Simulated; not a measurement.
# Cs2Gd2F2Se6, r2SCAN: a self-consistent calculation at fixed positions

Program: an electronic-structure code (development build), plane waves with its own PAW datasets. The cell is a known structure type with other elements put in, then strained and with its atoms displaced. It was generated, and needn't be a real material.

## Input

Lengths are in Å, energies in eV and positions fractional. Keys for the starting density, mixing and convergence are left out.

```yaml
crystal:
  lattice:
    - [4.268881, 0.007717, 0.00903]
    - [2.120115, -7.852575, 0.027814]
    - [-0.023468, 0.032619, -10.983464]
  atoms:
    - { symbol: Cs, position: [0.745311, 0.517585, 0.740312] }
    - { symbol: Cs, position: [0.256891, 0.476087, 0.261505] }
    - { symbol: Gd, position: [0.019085, 0.996839, 0.009266] }
    - { symbol: Gd, position: [0.964577, 0.002186, 0.507669] }
    - { symbol: F, position: [0.484441, 0.101592, 0.745455] }
    - { symbol: F, position: [0.543134, 0.916034, 0.253981] }
    - { symbol: Se, position: [0.386686, 0.242098, 0.950738] }
    - { symbol: Se, position: [0.627964, 0.751734, 0.455551] }
    - { symbol: Se, position: [0.621988, 0.747418, 0.030737] }
    - { symbol: Se, position: [0.393405, 0.24341, 0.54296] }
    - { symbol: Se, position: [0.099409, 0.873722, 0.746322] }
    - { symbol: Se, position: [0.940767, 0.12916, 0.254418] }
kpoints:
  mp_grid: { grid: [5, 3, 2], shift: [0.0, 0.5, 0.0] }
magnetization:
  spin_polarized: false
scf:
  occupations: { method: fermi_dirac }
  lower_state_search: standard
hamiltonian:
  pseudopotentials: { kind: paw }
  xc: r2scan
basis:
  ecutwfc: 500
```

## Result

- Free energy: -64543.7599 eV per cell, -5378.6467 eV per atom (its zero depends on the PAW datasets)
- Energy extrapolated to zero smearing: -64543.4524 eV per cell
- Valence electrons: 164
- k-points at the start of the run: 16
- Spin: not polarised

Electrons near each atom are the smooth valence density's integral over a sphere (radii in Å: Cs 1.40, Gd 1.40, F 0.96, Se 1.40). The spheres may overlap, only waves up to 11 Å⁻¹ are summed, and the values aren't ionic charges.

| Atom | Electrons |
|---|---|
| Cs 1 | 6.70 |
| Cs 2 | 6.69 |
| Gd 3 | 15.68 |
| Gd 4 | 15.74 |
| F 5 | 6.55 |
| F 6 | 6.55 |
| Se 7 | 14.82 |
| Se 8 | 14.85 |
| Se 9 | 14.87 |
| Se 10 | 14.90 |
| Se 11 | 14.84 |
| Se 12 | 14.84 |

Long-wave Fourier components of the smooth valence density, as its integral over the cell times exp(-iG·r), in electrons:

| h k l | d, Å | Re | Im |
|---|---|---|---|
| 0 0 1 | 10.983 | -2.10 | 1.45 |
| 0 1 0 | 7.856 | 51.2 | -0.93 |
| 0 1 -1 | 6.408 | -0.03 | 1.17 |
| 0 1 1 | 6.372 | -0.41 | 1.07 |
| 0 0 2 | 5.492 | 24.5 | 0.19 |
| 0 1 -2 | 4.514 | 9.66 | 5.12 |
| 0 1 2 | 4.489 | 8.86 | -0.28 |
| 1 0 0 | 4.123 | -2.52 | 1.38 |
| 1 1 0 | 4.116 | 2.33 | 0.46 |
| 0 2 0 | 3.928 | -12.4 | -2.40 |
| 1 0 -1 | 3.864 | -13.8 | -1.51 |
| 1 1 -1 | 3.861 | 12.8 | -6.18 |
| 1 0 1 | 3.857 | 13.6 | -7.71 |
| 1 1 1 | 3.847 | -12.9 | -4.11 |

This state isn't known to be the ground state.
